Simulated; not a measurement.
# Cl2N2Cu2, PBE0: a self-consistent calculation at fixed positions

Program: an electronic-structure code (development build), plane waves with its own PAW datasets. The cell is a known structure type with other elements put in, at an estimated volume. It was generated, and needn't be a real material.

## Input

Lengths are in Å, energies in eV and positions fractional. Keys for the starting density, mixing and convergence are left out.

```yaml
crystal:
  lattice:
    - [3.9043883, 0.0, 0.0]
    - [0.0, 3.23101263, 0.0]
    - [0.0, 0.0, 7.73836542]
  atoms:
    - { symbol: Cl, position: [0.0, 0.0, 0.33], spin: 0.0 }
    - { symbol: Cl, position: [0.5, 0.5, 0.67], spin: 0.0 }
    - { symbol: "N", position: [0.0, 0.0, 0.95], spin: 0.0 }
    - { symbol: "N", position: [0.5, 0.5, 0.05], spin: 0.0 }
    - { symbol: Cu, position: [0.0, 0.5, 0.1], spin: 1.0 }
    - { symbol: Cu, position: [0.5, 0.0, 0.9], spin: -1.0 }
kpoints:
  mp_grid: { grid: [5, 6, 3], shift: [0, 0, 0] }
magnetization:
  spin_polarized: true
scf:
  occupations: { method: fermi_dirac }
hamiltonian:
  pseudopotentials: { kind: paw }
  xc: pbe0
basis:
  ecutwfc: 420
```

## Result

- Free energy: -16170.8030 eV per cell, -2695.1338 eV per atom (its zero depends on the PAW datasets)
- Energy extrapolated to zero smearing: -16170.7986 eV per cell
- Valence electrons: 62
- k-points at the start of the run: 24
- Spin: collinear
- Total spin moment of the cell: about 1.6 μB

Electrons near each atom are the smooth valence density's integral over a sphere (radii in Å: Cl 1.28, N 1.02, Cu 1.40). The spheres may overlap, only waves up to 11 Å⁻¹ are summed, and the values aren't ionic charges. The spin moments are the program's own, from other spheres that don't overlap.

| Atom | Electrons | Spin moment, μB |
|---|---|---|
| Cl 1 | 6.15 | 0.11 |
| Cl 2 | 6.15 | 0.11 |
| N 3 | 4.60 | 0.47 |
| N 4 | 4.60 | 0.47 |
| Cu 5 | 19.15 | 0.11 |
| Cu 6 | 19.15 | 0.11 |

Long-wave Fourier components of the smooth valence density, as its integral over the cell times exp(-iG·r), in electrons:

| h k l | d, Å | Re | Im |
|---|---|---|---|
| 0 0 1 | 7.738 | 31.9 | 0.00 |
| 0 0 2 | 3.869 | 11.1 | 0.00 |
| 1 0 1 | 3.486 | 0.00 | -23.0 |
| 1 0 -1 | 3.486 | 0.00 | 23.0 |
| 0 1 1 | 2.982 | 0.00 | 12.8 |
| 0 1 -1 | 2.982 | 0.00 | -12.8 |
| 1 0 2 | 2.748 | 0.00 | -17.8 |
| 1 0 -2 | 2.748 | 0.00 | 17.8 |
| 0 0 3 | 2.579 | 0.62 | 0.00 |
| 1 1 0 | 2.489 | -15.8 | 0.00 |
| 1 -1 0 | 2.489 | -15.8 | 0.00 |
| 0 1 2 | 2.480 | 0.00 | 32.4 |
| 0 1 -2 | 2.480 | 0.00 | -32.4 |
| 1 1 1 | 2.370 | -17.9 | 0.00 |

This state isn't known to be the ground state.
